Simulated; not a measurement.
# Cu4TbDy2Sb4, r2SCAN: a self-consistent calculation at fixed positions

Program: an electronic-structure code (development build), plane waves with its own PAW datasets. The cell is a crystal's, with a point defect. It was generated, and needn't be a real material.

## Input

Lengths are in Å, energies in eV and positions fractional. Keys for the starting density, mixing and convergence are left out.

```yaml
crystal:
  lattice:
    - [0.00188, 0.048325, 4.386296]
    - [-0.06807, -7.01258, -0.076601]
    - [7.184275, 3.553427, -2.151727]
  atoms:
    - { symbol: Cu, position: [0.327164, 0.141481, 0.660529] }
    - { symbol: Cu, position: [0.686801, 0.859086, 0.350749] }
    - { symbol: Cu, position: [0.314875, 0.515553, 0.655671] }
    - { symbol: Cu, position: [0.684616, 0.496775, 0.339611] }
    - { symbol: Tb, position: [0.128626, 0.141097, 0.265646] }
    - { symbol: Dy, position: [0.872657, 0.864457, 0.728929] }
    - { symbol: Sb, position: [0.199811, 0.713873, 0.436606] }
    - { symbol: Sb, position: [0.777708, 0.286591, 0.566322] }
    - { symbol: Dy, position: [0.997398, 0.503127, 0.003398] }
    - { symbol: Sb, position: [0.498986, 0.808744, 0.99982] }
    - { symbol: Sb, position: [0.488222, 0.184214, 0.995838] }
kpoints:
  mp_grid: { grid: [4, 3, 3], shift: [0.5, 0.0, 0.5] }
magnetization:
  spin_polarized: false
scf:
  occupations: { method: fermi_dirac }
  lower_state_search: standard
hamiltonian:
  pseudopotentials: { kind: paw }
  xc: r2scan
basis:
  ecutwfc: 500
```

## Result

- Free energy: -83706.2652 eV per cell, -7609.6605 eV per atom (its zero depends on the PAW datasets)
- Energy extrapolated to zero smearing: -83705.8449 eV per cell
- Valence electrons: 195
- k-points at the start of the run: 18
- Spin: not polarised

Electrons near each atom are the smooth valence density's integral over a sphere (radii in Å: Cu 1.40, Tb 1.40, Dy 1.40, Sb 1.40). The spheres may overlap, only waves up to 11 Å⁻¹ are summed, and the values aren't ionic charges.

| Atom | Electrons |
|---|---|
| Cu 1 | 18.66 |
| Cu 2 | 18.67 |
| Cu 3 | 18.70 |
| Cu 4 | 18.74 |
| Tb 5 | 16.91 |
| Dy 6 | 17.98 |
| Sb 7 | 13.43 |
| Sb 8 | 13.38 |
| Dy 9 | 17.88 |
| Sb 10 | 13.43 |
| Sb 11 | 13.46 |

Long-wave Fourier components of the smooth valence density, as its integral over the cell times exp(-iG·r), in electrons:

| h k l | d, Å | Re | Im |
|---|---|---|---|
| 0 0 1 | 7.150 | -23.7 | 1.59 |
| 0 1 -1 | 6.344 | -3.54 | -3.87 |
| 0 1 0 | 6.246 | -4.51 | 2.31 |
| 1 0 0 | 4.193 | -8.11 | 1.01 |
| 1 0 -1 | 4.192 | -19.4 | -0.56 |
| 0 1 -2 | 3.978 | 8.67 | 0.72 |
| 0 1 1 | 3.906 | 7.67 | 0.64 |
| 1 -1 0 | 3.755 | 9.82 | -2.01 |
| 1 1 -1 | 3.682 | 11.2 | -4.33 |
| 0 0 2 | 3.575 | -2.15 | -1.03 |
| 0 2 -1 | 3.505 | 4.99 | -0.78 |
| 1 -1 1 | 3.340 | -18.1 | -1.12 |
| 1 -1 -1 | 3.310 | -19.1 | 0.30 |
| 1 1 -2 | 3.287 | -18.8 | 2.42 |

This state isn't known to be the ground state.
